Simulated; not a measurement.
# Te10Hf2, r2SCAN: a self-consistent calculation at fixed positions

Program: an electronic-structure code (development build), plane waves with its own PAW datasets. The cell is strained, with displaced atoms. It was generated, and needn't be a real material.

## Input

Lengths are in Å, energies in eV and positions fractional. Keys for the starting density, mixing and convergence are left out.

```yaml
crystal:
  lattice:
    - [3.935951, 0.036965, -0.077328]
    - [1.900581, -7.50453, -0.014059]
    - [0.267144, 0.046622, -14.018232]
  atoms:
    - { symbol: Te, position: [0.633114, 0.677503, 0.758538] }
    - { symbol: Te, position: [0.317176, 0.293088, 0.228039] }
    - { symbol: Te, position: [0.210439, 0.574755, 0.546447] }
    - { symbol: Te, position: [0.775423, 0.388289, 0.064289] }
    - { symbol: Te, position: [0.758937, 0.451497, 0.43434] }
    - { symbol: Te, position: [0.199972, 0.579621, 0.9398] }
    - { symbol: Hf, position: [0.32323, 0.349398, 0.753354] }
    - { symbol: Hf, position: [0.685851, 0.621498, 0.250785] }
    - { symbol: Te, position: [0.942765, 0.160249, 0.848893] }
    - { symbol: Te, position: [0.026437, 0.866297, 0.337752] }
    - { symbol: Te, position: [0.097153, 0.860218, 0.1328] }
    - { symbol: Te, position: [0.923584, 0.114228, 0.651832] }
kpoints:
  mp_grid: { grid: [5, 3, 2], shift: [0.0, 0.5, 0.0] }
magnetization:
  spin_polarized: false
scf:
  occupations: { method: fermi_dirac }
  lower_state_search: "off"
hamiltonian:
  pseudopotentials: { kind: paw }
  xc: r2scan
basis:
  ecutwfc: 500
```

## Result

- Free energy: -101418.4805 eV per cell, -8451.5400 eV per atom (its zero depends on the PAW datasets)
- Energy extrapolated to zero smearing: -101418.4539 eV per cell
- Valence electrons: 212
- k-points at the start of the run: 16
- Spin: not polarised

Electrons near each atom are the smooth valence density's integral over a sphere (radii in Å: Te 1.40, Hf 1.40). The spheres may overlap, only waves up to 11 Å⁻¹ are summed, and the values aren't ionic charges.

| Atom | Electrons |
|---|---|
| Te 1 | 14.04 |
| Te 2 | 14.06 |
| Te 3 | 14.12 |
| Te 4 | 14.01 |
| Te 5 | 14.19 |
| Te 6 | 14.00 |
| Hf 7 | 23.83 |
| Hf 8 | 23.74 |
| Te 9 | 14.21 |
| Te 10 | 14.10 |
| Te 11 | 14.03 |
| Te 12 | 14.10 |

Long-wave Fourier components of the smooth valence density, as the integral over the cell of the density times exp(-iG·r), in electrons:

| h k l | d, Å | Re | Im |
|---|---|---|---|
| 0 0 1 | 14.010 | 5.36 | -1.43 |
| 0 1 0 | 7.522 | -54.4 | -3.80 |
| 0 0 2 | 7.005 | -50.9 | -0.47 |
| 0 1 -1 | 6.644 | -32.6 | -8.01 |
| 0 1 1 | 6.611 | 34.9 | -3.42 |
| 0 1 -2 | 5.142 | -0.76 | 12.0 |
| 0 1 2 | 5.111 | -9.98 | -1.85 |
| 0 0 3 | 4.670 | -7.95 | -4.90 |
| 0 1 -3 | 3.978 | 27.7 | 4.91 |
| 0 1 3 | 3.957 | -8.48 | 5.14 |
| 1 0 0 | 3.822 | 20.5 | 0.17 |
| 1 1 0 | 3.789 | 23.2 | -2.25 |
| 0 2 0 | 3.761 | -4.95 | -4.10 |
| 1 0 1 | 3.725 | 20.5 | -7.36 |

This state isn't known to be the ground state.
